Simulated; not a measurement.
# Sb4Bi4I4, r2SCAN: a self-consistent calculation at fixed positions

Program: an electronic-structure code (development build), plane waves with its own PAW datasets. The cell is a known structure type with other elements put in, at an estimated volume. It was generated, and needn't be a real material.

## Input

Lengths are in Å, energies in eV and positions fractional. Keys for the starting density, mixing and convergence are left out.

```yaml
crystal:
  lattice:
    - [8.95331, 0.0, 0.0]
    - [0.0, 4.248139, 0.0]
    - [0.0, 0.0, 10.71762]
  atoms:
    - { symbol: Sb, position: [0.1183, 0.25, 0.1285] }
    - { symbol: Sb, position: [0.3817, 0.75, 0.6285] }
    - { symbol: Sb, position: [0.6183, 0.25, 0.3715] }
    - { symbol: Sb, position: [0.8817, 0.75, 0.8715] }
    - { symbol: Bi, position: [0.8346, 0.25, 0.0482] }
    - { symbol: Bi, position: [0.6654, 0.75, 0.5482] }
    - { symbol: Bi, position: [0.3346, 0.25, 0.4518] }
    - { symbol: Bi, position: [0.1654, 0.75, 0.9518] }
    - { symbol: I, position: [0.5156, 0.25, 0.8265] }
    - { symbol: I, position: [0.9844, 0.75, 0.3265] }
    - { symbol: I, position: [0.0156, 0.25, 0.6735] }
    - { symbol: I, position: [0.4844, 0.75, 0.1735] }
kpoints:
  mp_grid: { grid: [2, 4, 2], shift: [0.0, 0.0, 0.0] }
magnetization:
  spin_polarized: false
scf:
  occupations: { method: fermi_dirac }
  lower_state_search: "off"
hamiltonian:
  pseudopotentials: { kind: paw }
  xc: r2scan
basis:
  ecutwfc: 500
```

## Result

- Free energy: -105751.1017 eV per cell, -8812.5918 eV per atom (its zero depends on the PAW datasets)
- Energy extrapolated to zero smearing: -105750.9846 eV per cell
- Valence electrons: 188
- k-points at the start of the run: 12
- Spin: not polarised

Electrons near each atom are the smooth valence density's integral over a sphere (radii in Å: Sb 1.40, Bi 1.40, I 1.40). The spheres may overlap, only waves up to 11 Å⁻¹ are summed, and the values aren't ionic charges.

| Atom | Electrons |
|---|---|
| Sb 1 | 13.13 |
| Sb 2 | 13.13 |
| Sb 3 | 13.13 |
| Sb 4 | 13.13 |
| Bi 5 | 12.91 |
| Bi 6 | 12.91 |
| Bi 7 | 12.91 |
| Bi 8 | 12.91 |
| I 9 | 15.06 |
| I 10 | 15.06 |
| I 11 | 15.06 |
| I 12 | 15.06 |

Long-wave Fourier components of the smooth valence density, as its integral over the cell times exp(-iG·r), in electrons:

| h k l | d, Å | Re | Im |
|---|---|---|---|
| 1 0 1 | 6.871 | 24.0 | 0.00 |
| 1 0 -1 | 6.871 | 24.0 | 0.00 |
| 0 0 2 | 5.359 | 4.48 | 0.00 |
| 1 0 2 | 4.598 | -14.0 | 0.00 |
| 1 0 -2 | 4.598 | 14.0 | 0.00 |
| 2 0 0 | 4.477 | 34.5 | 0.00 |
| 2 0 1 | 4.131 | -12.1 | 0.00 |
| 2 0 -1 | 4.131 | 12.1 | 0.00 |
| 0 1 1 | 3.949 | 0.89 | 0.00 |
| 0 1 -1 | 3.949 | -0.89 | 0.00 |
| 1 1 1 | 3.613 | 13.9 | 0.00 |
| 1 1 -1 | 3.613 | 13.9 | 0.00 |
| 1 -1 1 | 3.613 | -13.9 | 0.00 |
| 1 -1 -1 | 3.613 | -13.9 | 0.00 |

This state isn't known to be the ground state.
